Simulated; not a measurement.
# Pd4Lu4Pb2, r2SCAN: a self-consistent calculation at fixed positions

Program: an electronic-structure code (development build), plane waves with its own PAW datasets. The cell matches entry 1532880 of the Crystallography Open Database, at 1.016 times its volume per atom.

## Input

Lengths are in Å, energies in eV and positions fractional. Keys for the starting density, mixing and convergence are left out.

```yaml
crystal:
  lattice:
    - [7.7346665, 0.0, 0.0]
    - [0.0, 7.7346665, 0.0]
    - [0.0, 0.0, 3.57918098]
  atoms:
    - { symbol: Pd, position: [0.3717, 0.8717, 0.0] }
    - { symbol: Pd, position: [0.1283, 0.3717, 0.0] }
    - { symbol: Pd, position: [0.6283, 0.1283, 0.0] }
    - { symbol: Pd, position: [0.8717, 0.6283, 0.0] }
    - { symbol: Lu, position: [0.1684, 0.6684, 0.5] }
    - { symbol: Lu, position: [0.3316, 0.1684, 0.5] }
    - { symbol: Lu, position: [0.8316, 0.3316, 0.5] }
    - { symbol: Lu, position: [0.6684, 0.8316, 0.5] }
    - { symbol: Pb, position: [0.0, 0.0, 0.0] }
    - { symbol: Pb, position: [0.5, 0.5, 0.0] }
kpoints:
  mp_grid: { grid: [3, 3, 5], shift: [0.0, 0.0, 0.5] }
magnetization:
  spin_polarized: false
scf:
  occupations: { method: fermi_dirac }
  lower_state_search: "off"
hamiltonian:
  pseudopotentials: { kind: paw }
  xc: r2scan
basis:
  ecutwfc: 500
```

## Result

- Free energy: -110768.4768 eV per cell, -11076.8477 eV per atom (its zero depends on the PAW datasets)
- Energy extrapolated to zero smearing: -110768.4009 eV per cell
- Valence electrons: 200
- k-points at the start of the run: 9
- Spin: not polarised

Electrons near each atom are the smooth valence density's integral over a sphere (radii in Å: Pd 1.40, Lu 1.40, Pb 1.40). The spheres may overlap, only waves up to 11 Å⁻¹ are summed, and the values aren't ionic charges.

| Atom | Electrons |
|---|---|
| Pd 1 | 17.43 |
| Pd 2 | 17.43 |
| Pd 3 | 17.43 |
| Pd 4 | 17.43 |
| Lu 5 | 22.85 |
| Lu 6 | 22.85 |
| Lu 7 | 22.85 |
| Lu 8 | 22.85 |
| Pb 9 | 12.12 |
| Pb 10 | 12.12 |

Long-wave Fourier components of the smooth valence density, as its integral over the cell times exp(-iG·r), in electrons:

| h k l | d, Å | Re | Im |
|---|---|---|---|
| 1 1 0 | 5.469 | -28.5 | 0.00 |
| 1 -1 0 | 5.469 | -28.5 | 0.00 |
| 0 2 0 | 3.867 | -23.8 | 0.00 |
| 2 0 0 | 3.867 | -23.8 | 0.00 |
| 0 0 1 | 3.579 | -4.60 | 0.00 |
| 1 2 0 | 3.459 | -17.8 | 0.00 |
| 1 -2 0 | 3.459 | 17.8 | 0.00 |
| 2 1 0 | 3.459 | 17.8 | 0.00 |
| 2 -1 0 | 3.459 | -17.8 | 0.00 |
| 1 1 1 | 2.995 | 9.13 | 0.00 |
| 1 1 -1 | 2.995 | 9.13 | 0.00 |
| 1 -1 1 | 2.995 | 9.13 | 0.00 |
| 1 -1 -1 | 2.995 | 9.13 | 0.00 |
| 2 2 0 | 2.735 | 31.1 | 0.00 |

This state isn't known to be the ground state.
